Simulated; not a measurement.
# Ag3Bi3Ge3, a composed functional: a self-consistent calculation at fixed positions

Program: an electronic-structure code (development build), plane waves with its own PAW datasets. The cell is a known structure type with other elements put in, at an estimated volume. It was generated, and needn't be a real material.

## Input

Lengths are in Å, energies in eV and positions fractional. Keys for the starting density, mixing and convergence are left out.

```yaml
crystal:
  lattice:
    - [7.200992, 0.0, 0.0]
    - [-3.600496, 6.236242, 0.0]
    - [0.0, 0.0, 4.167761]
  atoms:
    - { symbol: Ag, position: [0.0, 0.0, 0.0] }
    - { symbol: Bi, position: [0.5867, 0.0, 0.0] }
    - { symbol: Bi, position: [0.4133, 0.4133, 0.0] }
    - { symbol: Bi, position: [0.0, 0.5867, 0.0] }
    - { symbol: Ge, position: [0.2467, 0.0, 0.5] }
    - { symbol: Ge, position: [0.7533, 0.7533, 0.5] }
    - { symbol: Ge, position: [0.0, 0.2467, 0.5] }
    - { symbol: Ag, position: [0.3333, 0.6667, 0.5] }
    - { symbol: Ag, position: [0.6667, 0.3333, 0.5] }
kpoints:
  mp_grid: { grid: [3, 3, 4], shift: [0.0, 0.0, 0.5] }
magnetization:
  spin_polarized: false
scf:
  occupations: { method: fermi_dirac, width: 0.033 }
  lower_state_search: "off"
hamiltonian:
  pseudopotentials: { kind: paw }
  xc: { exchange: { b88: 0.23, rpbe: 0.77 }, correlation: vwn5 }
basis:
  ecutwfc: 420
```

## Result

- Free energy: -73526.7706 eV per cell, -8169.6412 eV per atom (its zero depends on the PAW datasets)
- Energy extrapolated to zero smearing: -73526.7628 eV per cell
- Valence electrons: 144
- k-points at the start of the run: 8
- Spin: not polarised

Electrons near each atom are the smooth valence density's integral over a sphere (radii in Å: Ag 1.40, Bi 1.40, Ge 1.40). The spheres may overlap, only waves up to 11 Å⁻¹ are summed, and the values aren't ionic charges.

| Atom | Electrons |
|---|---|
| Ag 1 | 18.27 |
| Bi 2 | 12.86 |
| Bi 3 | 12.86 |
| Bi 4 | 12.86 |
| Ge 5 | 12.83 |
| Ge 6 | 12.83 |
| Ge 7 | 12.83 |
| Ag 8 | 18.22 |
| Ag 9 | 18.22 |

Long-wave Fourier components of the smooth valence density, as its integral over the cell times exp(-iG·r), in electrons:

| h k l | d, Å | Re | Im |
|---|---|---|---|
| 1 -1 0 | 6.236 | 4.13 | 0.00 |
| 1 0 0 | 6.236 | 4.15 | 0.00 |
| 0 1 0 | 6.236 | 4.15 | 0.00 |
| 0 0 1 | 4.168 | -17.8 | 0.00 |
| 2 -1 0 | 3.600 | 20.6 | 2.77 |
| 1 -2 0 | 3.600 | 20.6 | -2.77 |
| 1 1 0 | 3.600 | 20.6 | -2.77 |
| 1 -1 1 | 3.465 | 10.5 | 0.00 |
| 1 -1 -1 | 3.465 | 10.5 | 0.00 |
| 0 1 1 | 3.465 | 10.5 | 0.00 |
| 0 1 -1 | 3.465 | 10.5 | 0.00 |
| 1 0 1 | 3.465 | 10.5 | 0.00 |
| 1 0 -1 | 3.465 | 10.5 | 0.00 |
| 2 -2 0 | 3.118 | 5.93 | 0.00 |

This state isn't known to be the ground state.
